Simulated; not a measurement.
# Re2Br2O2, a composed functional: a self-consistent calculation at fixed positions

Program: an electronic-structure code (development build), plane waves with its own PAW datasets. The cell is a known structure type with other elements put in, at an estimated volume. It was generated, and needn't be a real material.

## Input

Lengths are in Å, energies in eV and positions fractional. Keys for the starting density, mixing and convergence are left out.

```yaml
crystal:
  lattice:
    - [3.669239, 0.0, 0.0]
    - [0.0, 3.669239, 0.0]
    - [0.0, 0.0, 7.043612]
  atoms:
    - { symbol: Re, position: [0.0, 0.5, 0.1789] }
    - { symbol: Re, position: [0.5, 0.0, 0.8211] }
    - { symbol: Br, position: [0.0, 0.5, 0.6183] }
    - { symbol: Br, position: [0.5, 0.0, 0.3817] }
    - { symbol: O, position: [0.0, 0.0, 0.0] }
    - { symbol: O, position: [0.5, 0.5, 0.0] }
kpoints:
  mp_grid: { grid: [5, 5, 3], shift: [0.5, 0.5, 0.5] }
magnetization:
  spin_polarized: false
scf:
  occupations: { method: fermi_dirac, width: 0.0277 }
  lower_state_search: "off"
hamiltonian:
  pseudopotentials: { kind: paw }
  xc: { exchange: pbe, correlation: pbe }
basis:
  ecutwfc: 420
```

## Result

- Free energy: -28429.2581 eV per cell, -4738.2097 eV per atom (its zero depends on the PAW datasets)
- Energy extrapolated to zero smearing: -28429.2449 eV per cell
- Valence electrons: 56
- k-points at the start of the run: 12
- Spin: not polarised

Electrons near each atom are the smooth valence density's integral over a sphere (radii in Å: Re 1.40, Br 1.40, O 0.95). The spheres may overlap, only waves up to 11 Å⁻¹ are summed, and the values aren't ionic charges.

| Atom | Electrons |
|---|---|
| Re 1 | 13.26 |
| Re 2 | 13.26 |
| Br 3 | 6.08 |
| Br 4 | 6.08 |
| O 5 | 5.58 |
| O 6 | 5.58 |

Long-wave Fourier components of the smooth valence density, as its integral over the cell times exp(-iG·r), in electrons:

| h k l | d, Å | Re | Im |
|---|---|---|---|
| 0 0 1 | 7.044 | 14.1 | 0.00 |
| 0 0 2 | 3.522 | -1.64 | 0.00 |
| 0 1 1 | 3.254 | 0.00 | 11.5 |
| 0 1 -1 | 3.254 | 0.00 | -11.5 |
| 1 0 1 | 3.254 | 0.00 | -11.5 |
| 1 0 -1 | 3.254 | 0.00 | 11.5 |
| 1 1 0 | 2.595 | -10.1 | 0.00 |
| 1 -1 0 | 2.595 | -10.1 | 0.00 |
| 0 1 2 | 2.541 | 0.00 | 14.3 |
| 0 1 -2 | 2.541 | 0.00 | -14.3 |
| 1 0 2 | 2.541 | 0.00 | -14.3 |
| 1 0 -2 | 2.541 | 0.00 | 14.3 |
| 1 1 1 | 2.435 | 4.47 | 0.00 |
| 1 1 -1 | 2.435 | 4.47 | 0.00 |

This state isn't known to be the ground state.
